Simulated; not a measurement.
# Ir4Si4Ce2, r2SCAN: a self-consistent calculation at fixed positions

Program: an electronic-structure code (development build), plane waves with its own PAW datasets. The cell is a known structure type with other elements put in, at an estimated volume. It was generated, and needn't be a real material.

## Input

Lengths are in Å, energies in eV and positions fractional. Keys for the starting density, mixing and convergence are left out.

```yaml
crystal:
  lattice:
    - [4.24064482, 0.0, 0.0]
    - [0.0, 4.24064482, 0.0]
    - [0.0, 0.0, 10.09153478]
  atoms:
    - { symbol: Ir, position: [0.0, 0.0, 0.0] }
    - { symbol: Ir, position: [0.5, 0.5, 0.0] }
    - { symbol: Si, position: [0.0, 0.5, 0.86] }
    - { symbol: Si, position: [0.5, 0.0, 0.14] }
    - { symbol: Ce, position: [0.0, 0.5, 0.26] }
    - { symbol: Ce, position: [0.5, 0.0, 0.74] }
    - { symbol: Si, position: [0.0, 0.0, 0.5] }
    - { symbol: Si, position: [0.5, 0.5, 0.5] }
    - { symbol: Ir, position: [0.0, 0.5, 0.63] }
    - { symbol: Ir, position: [0.5, 0.0, 0.37] }
kpoints:
  mp_grid: { grid: [4, 4, 2], shift: [0.5, 0.5, 0.5] }
magnetization:
  spin_polarized: true
scf:
  occupations: { method: fermi_dirac }
hamiltonian:
  pseudopotentials: { kind: paw }
  xc: r2scan
basis:
  ecutwfc: 500
```

## Result

- Free energy: -63541.3224 eV per cell, -6354.1322 eV per atom (its zero depends on the PAW datasets)
- Energy extrapolated to zero smearing: -63541.2089 eV per cell
- Valence electrons: 108
- k-points at the start of the run: 3
- Spin: collinear
- Total spin moment of the cell: about 1.4 μB

Electrons near each atom are the smooth valence density's integral over a sphere (radii in Å: Ir 1.40, Si 1.40, Ce 1.40). The spheres may overlap, only waves up to 11 Å⁻¹ are summed, and the values aren't ionic charges. The spin moments are the program's own, from other spheres that don't overlap.

| Atom | Electrons | Spin moment, μB |
|---|---|---|
| Ir 1 | 15.97 | -0.02 |
| Ir 2 | 15.97 | -0.02 |
| Si 3 | 3.77 | 0.00 |
| Si 4 | 3.77 | 0.00 |
| Ce 5 | 9.27 | 0.72 |
| Ce 6 | 9.27 | 0.72 |
| Si 7 | 3.63 | 0.00 |
| Si 8 | 3.63 | 0.00 |
| Ir 9 | 16.33 | -0.02 |
| Ir 10 | 16.33 | -0.02 |

Long-wave Fourier components of the smooth valence density, as its integral over the cell times exp(-iG·r), in electrons:

| h k l | d, Å | Re | Im |
|---|---|---|---|
| 0 0 1 | 10.091 | 6.25 | 0.00 |
| 0 0 2 | 5.046 | 13.9 | 0.00 |
| 0 1 1 | 3.909 | 0.00 | -7.88 |
| 0 1 -1 | 3.909 | 0.00 | 7.88 |
| 1 0 1 | 3.909 | 0.00 | 7.88 |
| 1 0 -1 | 3.909 | 0.00 | -7.88 |
| 0 0 3 | 3.364 | 36.0 | 0.00 |
| 0 1 2 | 3.246 | 0.00 | 17.7 |
| 0 1 -2 | 3.246 | 0.00 | -17.7 |
| 1 0 2 | 3.246 | 0.00 | -17.7 |
| 1 0 -2 | 3.246 | 0.00 | 17.7 |
| 1 1 0 | 2.999 | -9.02 | 0.00 |
| 1 -1 0 | 2.999 | -9.02 | 0.00 |
| 1 1 1 | 2.874 | 29.6 | 0.00 |

This state isn't known to be the ground state. An open f shell has many self-consistent states, and a run often ends in a higher one.
